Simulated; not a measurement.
# Sc3Si3Sn3, a composed functional: a self-consistent calculation at fixed positions

Program: an electronic-structure code (development build), plane waves with its own PAW datasets. The cell is a known structure type with other elements put in, at an estimated volume. It was generated, and needn't be a real material.

## Input

Lengths are in Å, energies in eV and positions fractional. Keys for the starting density, mixing and convergence are left out.

```yaml
crystal:
  lattice:
    - [3.424302, 5.931063, 0.0]
    - [-3.424302, 5.931063, 0.0]
    - [0.0, 0.0, 4.196002]
  atoms:
    - { symbol: Sc, position: [0.5618, 0.4382, 0.5] }
    - { symbol: Sc, position: [0.4382, 0.0, 0.5] }
    - { symbol: Sc, position: [0.0, 0.5618, 0.5] }
    - { symbol: Si, position: [0.2434, 0.7566, 0.0] }
    - { symbol: Si, position: [0.7566, 0.0, 0.0] }
    - { symbol: Si, position: [0.0, 0.2434, 0.0] }
    - { symbol: Sn, position: [0.6667, 0.6666, 0.0] }
    - { symbol: Sn, position: [0.3333, 0.3334, 0.0] }
    - { symbol: Sn, position: [0.0, 0.0, 0.5] }
kpoints:
  mp_grid: { grid: [2, 2, 3], shift: [0, 0, 0] }
magnetization:
  spin_polarized: false
scf:
  occupations: { method: gaussian, width: 0.0531 }
hamiltonian:
  pseudopotentials: { kind: paw }
  xc:
    exchange: pbe
    correlation: pbe
    exx: { coeff: 0.208, omega: 0.167 }
basis:
  ecutwfc: 420
```

## Result

The hybrid ran on the mesh above. Its free energy and density were then corrected to a 3×3×4 mesh, by adding the change that a PBE run showed between the two meshes.

- Free energy: -26398.8550 eV per cell, -2933.2061 eV per atom (its zero depends on the PAW datasets)
- Valence electrons: 87
- k-points at the start of the run: 6
- Spin: not polarised

Electrons near each atom are the smooth valence density's integral over a sphere (radii in Å: Sc 1.40, Si 1.40, Sn 1.40). The spheres may overlap, only waves up to 11 Å⁻¹ are summed, and the values aren't ionic charges.

| Atom | Electrons |
|---|---|
| Sc 1 | 9.55 |
| Sc 2 | 9.55 |
| Sc 3 | 9.55 |
| Si 4 | 3.38 |
| Si 5 | 3.38 |
| Si 6 | 3.38 |
| Sn 7 | 12.63 |
| Sn 8 | 12.63 |
| Sn 9 | 12.54 |

Long-wave Fourier components of the smooth valence density, as its integral over the cell times exp(-iG·r), in electrons:

| h k l | d, Å | Re | Im |
|---|---|---|---|
| 0 1 0 | 5.931 | -4.79 | 0.00 |
| 1 0 0 | 5.931 | -4.78 | 0.00 |
| 1 1 0 | 5.931 | -4.78 | 0.00 |
| 0 0 1 | 4.196 | -7.27 | 0.00 |
| 0 1 1 | 3.425 | -10.6 | 0.00 |
| 0 1 -1 | 3.425 | -10.6 | 0.00 |
| 1 0 1 | 3.425 | -10.6 | 0.00 |
| 1 0 -1 | 3.425 | -10.6 | 0.00 |
| 1 1 1 | 3.425 | -10.6 | 0.00 |
| 1 1 -1 | 3.425 | -10.6 | 0.00 |
| 1 -1 0 | 3.424 | 18.0 | -7.28 |
| 1 2 0 | 3.424 | 18.0 | -7.28 |
| 2 1 0 | 3.424 | 18.0 | 7.28 |
| 0 2 0 | 2.966 | 14.0 | 0.00 |

This state isn't known to be the ground state.
